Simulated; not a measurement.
# In3Rh3Sm3, a composed functional: a self-consistent calculation at fixed positions

Program: an electronic-structure code (development build), plane waves with its own PAW datasets. The cell matches entry 1534768 of the Crystallography Open Database, at 0.986 times its volume per atom.

## Input

Lengths are in Å, energies in eV and positions fractional. Keys for the starting density, mixing and convergence are left out.

```yaml
crystal:
  lattice:
    - [3.736475, 6.471761, 0.0]
    - [-3.736475, 6.471761, 0.0]
    - [0.0, 0.0, 3.955958]
  atoms:
    - { symbol: In, position: [0.74758, 0.25242, 0.0] }
    - { symbol: In, position: [0.25242, 0.0, 0.0] }
    - { symbol: In, position: [0.0, 0.74758, 0.0] }
    - { symbol: Rh, position: [0.0, 0.0, 0.5] }
    - { symbol: Rh, position: [0.3333, 0.3334, 0.0] }
    - { symbol: Rh, position: [0.6667, 0.6666, 0.0] }
    - { symbol: Sm, position: [0.40915, 0.59085, 0.5] }
    - { symbol: Sm, position: [0.59085, 0.0, 0.5] }
    - { symbol: Sm, position: [0.0, 0.40915, 0.5] }
kpoints:
  mp_grid: { grid: [3, 3, 5], shift: [0.0, 0.0, 0.5] }
magnetization:
  spin_polarized: false
scf:
  occupations: { method: fermi_dirac }
  lower_state_search: "off"
hamiltonian:
  pseudopotentials: { kind: paw }
  xc:
    exchange: { pbe: { weight: 1.0, kappa: 0.854, mu: 0.2255 } }
    correlation: pbe
basis:
  ecutwfc: 420
```

## Result

- Free energy: -60786.0303 eV per cell, -6754.0034 eV per atom (its zero depends on the PAW datasets)
- Energy extrapolated to zero smearing: -60784.8780 eV per cell
- Valence electrons: 138
- k-points at the start of the run: 12
- Spin: not polarised

Electrons near each atom are the smooth valence density's integral over a sphere (radii in Å: In 1.40, Rh 1.40, Sm 1.40). The spheres may overlap, only waves up to 11 Å⁻¹ are summed, and the values aren't ionic charges.

| Atom | Electrons |
|---|---|
| In 1 | 11.65 |
| In 2 | 11.64 |
| In 3 | 11.65 |
| Rh 4 | 16.38 |
| Rh 5 | 16.27 |
| Rh 6 | 16.27 |
| Sm 7 | 13.76 |
| Sm 8 | 13.76 |
| Sm 9 | 13.76 |

Long-wave Fourier components of the smooth valence density, as its integral over the cell times exp(-iG·r), in electrons:

| h k l | d, Å | Re | Im |
|---|---|---|---|
| 0 1 0 | 6.472 | 1.66 | 0.00 |
| 1 0 0 | 6.472 | 1.68 | 0.00 |
| 1 1 0 | 6.472 | 1.68 | 0.00 |
| 0 0 1 | 3.956 | 8.24 | 0.00 |
| 1 2 0 | 3.736 | 15.2 | 2.58 |
| 1 -1 0 | 3.736 | 15.2 | 2.58 |
| 2 1 0 | 3.736 | 15.2 | -2.58 |
| 0 1 1 | 3.375 | -8.98 | 0.00 |
| 0 1 -1 | 3.375 | -8.98 | 0.00 |
| 1 0 1 | 3.375 | -8.96 | 0.00 |
| 1 0 -1 | 3.375 | -8.96 | 0.00 |
| 1 1 1 | 3.375 | -8.96 | 0.00 |
| 1 1 -1 | 3.375 | -8.96 | 0.00 |
| 0 2 0 | 3.236 | 9.00 | 0.00 |

This state isn't known to be the ground state.
